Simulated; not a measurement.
# AsCa3Br3Sb2Au2Na4, a composed functional: a self-consistent calculation at fixed positions

Program: an electronic-structure code (development build), plane waves with its own PAW datasets. The cell is a stack of two films. It was generated, and needn't be a real material.

## Input

Lengths are in Å, energies in eV and positions fractional. Keys for the starting density, mixing and convergence are left out.

```yaml
crystal:
  lattice:
    - [5.849145, -0.000153, -0.000253]
    - [0.594926, 5.814798, -0.005275]
    - [-0.000524, -0.01097, 12.131715]
  atoms:
    - { symbol: As, position: [0.865283, 0.037103, 0.102837] }
    - { symbol: Ca, position: [0.899959, 0.059499, 0.361651] }
    - { symbol: Ca, position: [0.370309, 0.054904, 0.121666] }
    - { symbol: Ca, position: [0.845521, 0.592998, 0.136978] }
    - { symbol: Br, position: [0.352912, 0.495588, 0.127882] }
    - { symbol: Br, position: [0.854318, 0.59675, 0.360716] }
    - { symbol: Br, position: [0.317247, 0.053282, 0.353533] }
    - { symbol: Sb, position: [0.28514, 0.655052, 0.821901] }
    - { symbol: Sb, position: [0.785157, 0.100275, 0.567623] }
    - { symbol: Au, position: [0.503008, 0.337838, 0.921036] }
    - { symbol: Au, position: [0.550578, 0.348517, 0.698787] }
    - { symbol: Na, position: [0.653821, 0.777131, 0.788619] }
    - { symbol: Na, position: [0.33835, 0.911984, 0.555714] }
    - { symbol: Na, position: [0.973809, 0.531391, 0.570098] }
    - { symbol: Na, position: [0.031996, 0.221827, 0.795328] }
kpoints:
  mp_grid: { grid: [3, 3, 2], shift: [0.0, 0.0, 0.5] }
magnetization:
  spin_polarized: false
scf:
  occupations: { method: cold, width: 0.0359 }
  lower_state_search: "off"
hamiltonian:
  pseudopotentials: { kind: paw }
  xc: { exchange: slater, correlation: pbe }
basis:
  ecutwfc: 420
```

## Result

- Free energy: -61882.5753 eV per cell, -4125.5050 eV per atom (its zero depends on the PAW datasets)
- Energy extrapolated to zero smearing: -61882.5753 eV per cell
- Valence electrons: 170
- k-points at the start of the run: 9
- Spin: not polarised

Electrons near each atom are the smooth valence density's integral over a sphere (radii in Å: As 1.40, Ca 1.40, Br 1.40, Sb 1.40, Au 1.40, Na 1.40). The spheres may overlap, only waves up to 11 Å⁻¹ are summed, and the values aren't ionic charges.

| Atom | Electrons |
|---|---|
| As 1 | 13.99 |
| Ca 2 | 8.76 |
| Ca 3 | 8.54 |
| Ca 4 | 8.51 |
| Br 5 | 6.12 |
| Br 6 | 6.11 |
| Br 7 | 6.17 |
| Sb 8 | 13.29 |
| Sb 9 | 13.38 |
| Au 10 | 17.88 |
| Au 11 | 17.96 |
| Na 12 | 8.52 |
| Na 13 | 8.34 |
| Na 14 | 8.35 |
| Na 15 | 8.26 |

Long-wave Fourier components of the smooth valence density, as its integral over the cell times exp(-iG·r), in electrons:

| h k l | d, Å | Re | Im |
|---|---|---|---|
| 0 0 1 | 12.132 | 6.85 | 23.8 |
| 0 0 2 | 6.066 | -7.64 | -14.9 |
| 1 0 0 | 5.819 | -12.9 | 15.7 |
| 0 1 0 | 5.815 | 3.43 | -22.0 |
| 0 1 -1 | 5.247 | -21.4 | 20.7 |
| 1 0 1 | 5.247 | -11.4 | -35.9 |
| 1 0 -1 | 5.246 | -20.7 | 17.6 |
| 0 1 1 | 5.240 | -3.78 | -26.6 |
| 1 1 0 | 4.340 | 23.8 | 17.1 |
| 0 1 -2 | 4.201 | 18.3 | 6.17 |
| 1 0 2 | 4.199 | 22.5 | -2.87 |
| 1 0 -2 | 4.199 | -10.3 | 10.2 |
| 0 1 2 | 4.194 | 8.82 | -16.0 |
| 1 1 -1 | 4.088 | 13.7 | -6.68 |

This state isn't known to be the ground state.
